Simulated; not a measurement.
# Mg4Nd2, a composed functional: a self-consistent calculation at fixed positions

Program: an electronic-structure code (development build), plane waves with its own PAW datasets. The cell is a known structure type with other elements put in, at an estimated volume. It was generated, and needn't be a real material.

## Input

Lengths are in Å, energies in eV and positions fractional. Keys for the starting density, mixing and convergence are left out.

```yaml
crystal:
  lattice:
    - [3.76926, 0.0, 0.0]
    - [0.0, 3.76926, 0.0]
    - [0.0, 0.0, 7.7014]
  atoms:
    - { symbol: Mg, position: [0.0, 0.0, 0.0], spin: 0.0 }
    - { symbol: Mg, position: [0.5, 0.5, 0.0], spin: 0.0 }
    - { symbol: Mg, position: [0.5, 0.0, 0.63], spin: 0.0 }
    - { symbol: Mg, position: [0.0, 0.5, 0.37], spin: 0.0 }
    - { symbol: Nd, position: [0.5, 0.0, 0.27], spin: 3.0 }
    - { symbol: Nd, position: [0.0, 0.5, 0.73], spin: 3.0 }
kpoints:
  mp_grid: { grid: [3, 3, 1], shift: [0, 0, 0] }
magnetization:
  spin_polarized: true
scf:
  occupations: { method: gaussian, width: 0.0148 }
hamiltonian:
  pseudopotentials: { kind: paw }
  xc: { exchange: pbe, correlation: pbe, exx: { coeff: 0.363 } }
basis:
  ecutwfc: 420
```

## Result

The hybrid ran on the mesh above. Its free energy and density were then corrected to a 5×5×3 mesh, by adding the change that a PBE run showed between the two meshes.

- Free energy: -22357.1234 eV per cell, -3726.1872 eV per atom (its zero depends on the PAW datasets)
- Valence electrons: 68
- Spin: collinear
- Total spin moment of the cell: about 7.8 μB

Electrons near each atom are the smooth valence density's integral over a sphere (radii in Å: Mg 1.40, Nd 1.40). The spheres may overlap, only waves up to 11 Å⁻¹ are summed, and the values aren't ionic charges. The spin moments are the program's own, from other spheres that don't overlap.

| Atom | Electrons | Spin moment, μB |
|---|---|---|
| Mg 1 | 9.47 | 0.07 |
| Mg 2 | 9.47 | 0.07 |
| Mg 3 | 9.34 | 0.04 |
| Mg 4 | 9.34 | 0.04 |
| Nd 5 | 11.91 | 3.09 |
| Nd 6 | 11.91 | 3.09 |

Long-wave Fourier components of the smooth valence density, as its integral over the cell times exp(-iG·r), in electrons:

| h k l | d, Å | Re | Im |
|---|---|---|---|
| 0 0 1 | 7.701 | 2.79 | 0.00 |
| 0 0 2 | 3.851 | -1.72 | 0.00 |
| 0 1 1 | 3.385 | 0.00 | -3.86 |
| 0 1 -1 | 3.385 | 0.00 | 3.89 |
| 1 0 1 | 3.385 | 0.00 | 3.89 |
| 1 0 -1 | 3.385 | 0.00 | -3.86 |
| 0 1 2 | 2.694 | 0.00 | -10.6 |
| 0 1 -2 | 2.694 | 0.00 | 10.6 |
| 1 0 2 | 2.694 | 0.00 | 10.6 |
| 1 0 -2 | 2.694 | 0.00 | -10.6 |
| 1 1 0 | 2.665 | -10.7 | 0.00 |
| 1 -1 0 | 2.665 | -10.7 | 0.00 |
| 0 0 3 | 2.567 | 26.9 | 0.00 |
| 1 1 1 | 2.519 | 23.0 | 0.00 |

A later search on this cell and these settings reached a lower state, so the state above isn't the ground state. An open f shell has many self-consistent states, and a run often ends in a higher one.
